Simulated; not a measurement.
# LiP, r2SCAN: a self-consistent calculation at fixed positions

Program: an electronic-structure code (development build), plane waves with its own PAW datasets. The cell is a known structure type with other elements put in, at an estimated volume. It was generated, and needn't be a real material.

## Input

Lengths are in Å, energies in eV and positions fractional. Keys for the starting density, mixing and convergence are left out.

```yaml
crystal:
  lattice:
    - [0.0, 2.201178, 2.201178]
    - [2.201178, 0.0, 2.201178]
    - [2.201178, 2.201178, 0.0]
  atoms:
    - { symbol: Li, position: [0.0, 0.0, 0.0] }
    - { symbol: P, position: [0.5, 0.5, 0.5] }
kpoints:
  mp_grid: { grid: [7, 7, 7], shift: [0.0, 0.0, 0.0] }
magnetization:
  spin_polarized: false
scf:
  occupations: { method: fermi_dirac }
  lower_state_search: "off"
hamiltonian:
  pseudopotentials: { kind: paw }
  xc: r2scan
basis:
  ecutwfc: 500
```

## Result

- Free energy: -962.9917 eV per cell, -481.4958 eV per atom (its zero depends on the PAW datasets)
- Energy extrapolated to zero smearing: -962.9735 eV per cell
- Valence electrons: 8
- k-points at the start of the run: 20
- Spin: not polarised

Electrons near each atom are the smooth valence density's integral over a sphere (radii in Å: Li 1.40, P 1.39). The spheres may overlap, only waves up to 11 Å⁻¹ are summed, and the values aren't ionic charges.

| Atom | Electrons |
|---|---|
| Li 1 | 4.32 |
| P 2 | 4.51 |

Long-wave Fourier components of the smooth valence density, as its integral over the cell times exp(-iG·r), in electrons:

| h k l | d, Å | Re | Im |
|---|---|---|---|
| 0 0 1 | 2.542 | 0.62 | 0.00 |
| 0 1 0 | 2.542 | 0.62 | 0.00 |
| 1 0 0 | 2.542 | 0.62 | 0.00 |
| 1 1 1 | 2.542 | 0.62 | 0.00 |
| 0 1 1 | 2.201 | 2.15 | 0.00 |
| 1 0 1 | 2.201 | 2.15 | 0.00 |
| 1 1 0 | 2.201 | 2.15 | 0.00 |
| 0 1 -1 | 1.556 | 1.11 | 0.00 |
| 1 0 -1 | 1.556 | 1.11 | 0.00 |
| 1 1 2 | 1.556 | 1.11 | 0.00 |
| 1 2 1 | 1.556 | 1.11 | 0.00 |
| 1 -1 0 | 1.556 | 1.11 | 0.00 |
| 2 1 1 | 1.556 | 1.11 | 0.00 |
| 0 1 2 | 1.327 | 1.31 | 0.00 |

This state isn't known to be the ground state.
